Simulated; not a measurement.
# GeBaAg2Se4, r2SCAN: a self-consistent calculation at fixed positions

Program: an electronic-structure code (development build), plane waves with its own PAW datasets. The cell is strained, with displaced atoms. It was generated, and needn't be a real material.

## Input

Lengths are in Å, energies in eV and positions fractional. Keys for the starting density, mixing and convergence are left out.

```yaml
crystal:
  lattice:
    - [-3.548455, 3.669752, 4.027734]
    - [3.580099, -3.767585, 4.140894]
    - [3.509849, 3.730068, -4.113831]
  atoms:
    - { symbol: Ge, position: [0.503023, 0.497186, 0.994718] }
    - { symbol: Ba, position: [0.964244, 0.980629, 0.995772] }
    - { symbol: Ag, position: [0.717474, 0.233266, 0.512575] }
    - { symbol: Ag, position: [0.290033, 0.796689, 0.489765] }
    - { symbol: Se, position: [0.867727, 0.841046, 0.383851] }
    - { symbol: Se, position: [0.487394, 0.48408, 0.617479] }
    - { symbol: Se, position: [0.13966, 0.525523, 0.00434] }
    - { symbol: Se, position: [0.515202, 0.134082, 0.980432] }
kpoints:
  mp_grid: { grid: [4, 4, 4], shift: [0.0, 0.0, 0.0] }
magnetization:
  spin_polarized: false
scf:
  occupations: { method: fermi_dirac }
  lower_state_search: "off"
hamiltonian:
  pseudopotentials: { kind: paw }
  xc: r2scan
basis:
  ecutwfc: 500
```

## Result

- Free energy: -47394.2049 eV per cell, -5924.2756 eV per atom (its zero depends on the PAW datasets)
- Energy extrapolated to zero smearing: -47394.2030 eV per cell
- Valence electrons: 126
- k-points at the start of the run: 36
- Spin: not polarised

Electrons near each atom are the smooth valence density's integral over a sphere (radii in Å: Ge 1.40, Ba 1.40, Ag 1.40, Se 1.40). The spheres may overlap, only waves up to 11 Å⁻¹ are summed, and the values aren't ionic charges.

| Atom | Electrons |
|---|---|
| Ge 1 | 13.04 |
| Ba 2 | 7.33 |
| Ag 3 | 17.96 |
| Ag 4 | 18.06 |
| Se 5 | 15.10 |
| Se 6 | 15.12 |
| Se 7 | 15.10 |
| Se 8 | 15.11 |

Long-wave Fourier components of the smooth valence density, as the integral over the cell of the density times exp(-iG·r), in electrons:

| h k l | d, Å | Re | Im |
|---|---|---|---|
| 0 1 -1 | 5.548 | -24.4 | -1.38 |
| 1 0 0 | 5.420 | -22.5 | 1.72 |
| 0 1 0 | 5.374 | -9.75 | 2.17 |
| 1 0 -1 | 5.334 | -4.50 | 3.09 |
| 1 -1 0 | 5.145 | -7.26 | -4.98 |
| 0 0 1 | 5.092 | -7.11 | 2.21 |
| 1 1 -1 | 4.083 | -36.9 | 4.62 |
| 1 -1 1 | 3.699 | 7.63 | 3.22 |
| 1 -1 -1 | 3.545 | 7.07 | 3.93 |
| 0 2 -1 | 3.233 | 35.0 | -38.0 |
| 1 1 -2 | 3.203 | 34.7 | 33.6 |
| 1 1 0 | 3.169 | 32.9 | 30.2 |
| 2 0 -1 | 3.165 | 31.0 | -32.6 |
| 1 -2 1 | 3.081 | 7.97 | -19.8 |

This state isn't known to be the ground state.
